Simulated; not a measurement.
# O6H6Cd2, PBE: a self-consistent calculation at fixed positions

Program: an electronic-structure code (development build), plane waves with its own PAW datasets. The cell is a known structure type with other elements put in, at an estimated volume. It was generated, and needn't be a real material.

## Input

Lengths are in Å, energies in eV and positions fractional. Keys for the starting density, mixing and convergence are left out.

```yaml
crystal:
  lattice:
    - [6.206892, 0.0, 0.0]
    - [-3.103446, 5.375331, 0.0]
    - [0.0, 0.0, 3.513373]
  atoms:
    - { symbol: O, position: [0.3958, 0.3116, 0.25] }
    - { symbol: O, position: [0.0842, 0.3958, 0.75] }
    - { symbol: O, position: [0.6884, 0.0842, 0.25] }
    - { symbol: O, position: [0.6042, 0.6884, 0.75] }
    - { symbol: O, position: [0.9158, 0.6042, 0.25] }
    - { symbol: O, position: [0.3116, 0.9158, 0.75] }
    - { symbol: H, position: [0.258456, 0.143656, 0.25] }
    - { symbol: H, position: [0.1148, 0.258456, 0.75] }
    - { symbol: H, position: [0.856344, 0.1148, 0.25] }
    - { symbol: H, position: [0.741544, 0.856344, 0.75] }
    - { symbol: H, position: [0.8852, 0.741544, 0.25] }
    - { symbol: H, position: [0.143656, 0.8852, 0.75] }
    - { symbol: Cd, position: [0.33333, 0.66667, 0.25] }
    - { symbol: Cd, position: [0.66666, 0.33333, 0.75] }
kpoints:
  mp_grid: { grid: [4, 4, 5], shift: [0.0, 0.0, 0.0] }
magnetization:
  spin_polarized: false
scf:
  occupations: { method: cold, width: 0.0137 }
  lower_state_search: "off"
hamiltonian:
  pseudopotentials: { kind: paw }
  xc: pbe
basis:
  ecutwfc: 420
```

## Result

- Free energy: -20002.7186 eV per cell, -1428.7656 eV per atom (its zero depends on the PAW datasets)
- Energy extrapolated to zero smearing: -20002.7185 eV per cell
- Valence electrons: 82
- k-points at the start of the run: 12
- Spin: not polarised

Electrons near each atom are the smooth valence density's integral over a sphere (radii in Å: O 0.95, H 0.66, Cd 1.40). The spheres may overlap, only waves up to 11 Å⁻¹ are summed, and the values aren't ionic charges.

| Atom | Electrons |
|---|---|
| O 1 | 5.74 |
| O 2 | 5.74 |
| O 3 | 5.74 |
| O 4 | 5.74 |
| O 5 | 5.74 |
| O 6 | 5.74 |
| H 7 | 1.08 |
| H 8 | 1.08 |
| H 9 | 1.08 |
| H 10 | 1.08 |
| H 11 | 1.08 |
| H 12 | 1.08 |
| Cd 13 | 18.60 |
| Cd 14 | 18.60 |

Long-wave Fourier components of the smooth valence density, as its integral over the cell times exp(-iG·r), in electrons:

| h k l | d, Å | Re | Im |
|---|---|---|---|
| 0 1 0 | 5.375 | -18.8 | 0.00 |
| 1 0 0 | 5.375 | -18.8 | 0.00 |
| 1 -1 0 | 5.375 | -18.8 | 0.00 |
| 1 1 0 | 3.103 | 16.5 | 0.00 |
| 1 -2 0 | 3.103 | 16.5 | 0.00 |
| 2 -1 0 | 3.103 | 16.5 | 0.00 |
| 0 1 1 | 2.941 | 15.3 | 0.00 |
| 0 1 -1 | 2.941 | -15.3 | 0.00 |
| 1 0 1 | 2.941 | -15.3 | 0.00 |
| 1 0 -1 | 2.941 | 15.3 | 0.00 |
| 1 -1 1 | 2.941 | 15.3 | 0.00 |
| 1 -1 -1 | 2.941 | -15.3 | 0.00 |
| 0 2 0 | 2.688 | -13.4 | 0.00 |
| 2 0 0 | 2.688 | -13.4 | 0.00 |

This state isn't known to be the ground state.
